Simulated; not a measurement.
# Fe2K2S4, r2SCAN: a self-consistent calculation at fixed positions

Program: an electronic-structure code (development build), plane waves with its own PAW datasets. The cell is disordered. It was generated, and needn't be a real material.

## Input

Lengths are in Å, energies in eV and positions fractional. Keys for the starting density, mixing and convergence are left out.

```yaml
crystal:
  lattice:
    - [5.511375, -0.883759, -0.397438]
    - [-0.004643, 6.311714, 0.851457]
    - [2.140982, 0.205279, 5.804144]
  atoms:
    - { symbol: Fe, position: [0.949692, 0.5551, 0.436496] }
    - { symbol: Fe, position: [0.178011, 0.976932, 0.941258] }
    - { symbol: K, position: [0.814988, 0.020475, 0.598093] }
    - { symbol: K, position: [0.553979, 0.731759, 0.199984] }
    - { symbol: S, position: [0.99666, 0.621964, 0.825378] }
    - { symbol: S, position: [0.396057, 0.132469, 0.384587] }
    - { symbol: S, position: [0.544024, 0.307423, 0.913889] }
    - { symbol: S, position: [0.832756, 0.318449, 0.152088] }
kpoints:
  mp_grid: { grid: [4, 3, 3], shift: [0.0, 0.0, 0.0] }
magnetization:
  spin_polarized: false
scf:
  occupations: { method: cold, width: 0.0223 }
  lower_state_search: "off"
hamiltonian:
  pseudopotentials: { kind: paw }
  xc: r2scan
basis:
  ecutwfc: 500
```

## Result

- Free energy: -15672.4736 eV per cell, -1959.0592 eV per atom (its zero depends on the PAW datasets)
- Energy extrapolated to zero smearing: -15672.4735 eV per cell
- Valence electrons: 74
- k-points at the start of the run: 19
- Spin: not polarised

Electrons near each atom are the smooth valence density's integral over a sphere (radii in Å: Fe 1.40, K 1.40, S 1.32). The spheres may overlap, only waves up to 11 Å⁻¹ are summed, and the values aren't ionic charges.

| Atom | Electrons |
|---|---|
| Fe 1 | 14.99 |
| Fe 2 | 14.92 |
| K 3 | 7.88 |
| K 4 | 7.86 |
| S 5 | 5.18 |
| S 6 | 5.12 |
| S 7 | 5.10 |
| S 8 | 5.13 |

Long-wave Fourier components of the smooth valence density, as its integral over the cell times exp(-iG·r), in electrons:

| h k l | d, Å | Re | Im |
|---|---|---|---|
| 0 1 0 | 6.135 | 3.28 | 4.20 |
| 0 0 1 | 5.824 | 1.80 | -3.44 |
| 1 0 0 | 5.258 | 14.4 | 2.93 |
| 0 1 1 | 4.762 | 15.0 | 8.95 |
| 1 0 1 | 4.670 | -3.16 | -7.70 |
| 1 -1 0 | 4.513 | -8.85 | -19.9 |
| 0 1 -1 | 3.835 | 10.4 | -11.2 |
| 1 -1 1 | 3.760 | 14.7 | -3.76 |
| 1 1 1 | 3.673 | 9.63 | -4.49 |
| 1 1 0 | 3.618 | -5.76 | -7.56 |
| 1 0 -1 | 3.421 | -12.2 | -18.9 |
| 1 -1 -1 | 3.401 | 4.83 | -12.2 |
| 0 2 0 | 3.067 | 16.1 | -8.14 |
| 0 2 1 | 2.990 | -8.67 | 22.1 |

This state isn't known to be the ground state.
